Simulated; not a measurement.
# Pt2CdSr2, PBE: a self-consistent calculation at fixed positions

Program: an electronic-structure code (development build), plane waves with its own PAW datasets. The cell is strained, with displaced atoms. It was generated, and needn't be a real material.

## Input

Lengths are in Å, energies in eV and positions fractional. Keys for the starting density, mixing and convergence are left out.

```yaml
crystal:
  lattice:
    - [-2.264271, 2.937628, 4.536987]
    - [4.576985, 0.001411, 0.023131]
    - [2.266107, 2.968684, -4.556139]
  atoms:
    - { symbol: Pt, position: [0.755743, 0.514394, 0.750305] }
    - { symbol: Pt, position: [0.228835, 0.493004, 0.271432] }
    - { symbol: Cd, position: [0.972062, 0.959612, 0.994653] }
    - { symbol: Sr, position: [0.705004, 0.22186, 0.297797] }
    - { symbol: Sr, position: [0.297775, 0.758999, 0.700022] }
kpoints:
  mp_grid: { grid: [4, 5, 4], shift: [0.0, 0.5, 0.0] }
magnetization:
  spin_polarized: false
scf:
  occupations: { method: fermi_dirac, width: 0.0276 }
  lower_state_search: "off"
hamiltonian:
  pseudopotentials: { kind: paw }
  xc: pbe
basis:
  ecutwfc: 420
```

## Result

- Free energy: -40392.0806 eV per cell, -8078.4161 eV per atom (its zero depends on the PAW datasets)
- Energy extrapolated to zero smearing: -40392.0784 eV per cell
- Valence electrons: 76
- k-points at the start of the run: 42
- Spin: not polarised

Electrons near each atom are the smooth valence density's integral over a sphere (radii in Å: Pt 1.40, Cd 1.40, Sr 1.40). The spheres may overlap, only waves up to 11 Å⁻¹ are summed, and the values aren't ionic charges.

| Atom | Electrons |
|---|---|
| Pt 1 | 17.00 |
| Pt 2 | 16.96 |
| Cd 3 | 18.99 |
| Sr 4 | 8.11 |
| Sr 5 | 8.11 |

Long-wave Fourier components of the smooth valence density, as its integral over the cell times exp(-iG·r), in electrons:

| h k l | d, Å | Re | Im |
|---|---|---|---|
| 0 0 1 | 4.971 | 10.6 | 0.68 |
| 1 0 0 | 4.942 | 15.2 | 3.13 |
| 1 0 -1 | 4.558 | 33.6 | 5.88 |
| 0 1 0 | 4.107 | -10.4 | 4.73 |
| 1 -1 -1 | 4.074 | -5.39 | -6.03 |
| 0 1 1 | 3.619 | 3.32 | 3.52 |
| 1 -1 0 | 3.617 | 3.43 | -0.42 |
| 1 0 1 | 2.953 | 0.70 | 3.18 |
| 0 1 -1 | 2.850 | 23.4 | 3.36 |
| 1 1 0 | 2.840 | 16.6 | 5.72 |
| 1 -1 -2 | 2.829 | 21.8 | -1.70 |
| 2 -1 -1 | 2.817 | 15.6 | -0.32 |
| 1 0 -2 | 2.709 | 14.7 | 0.45 |
| 2 0 -1 | 2.695 | 22.5 | 4.49 |

This state isn't known to be the ground state.
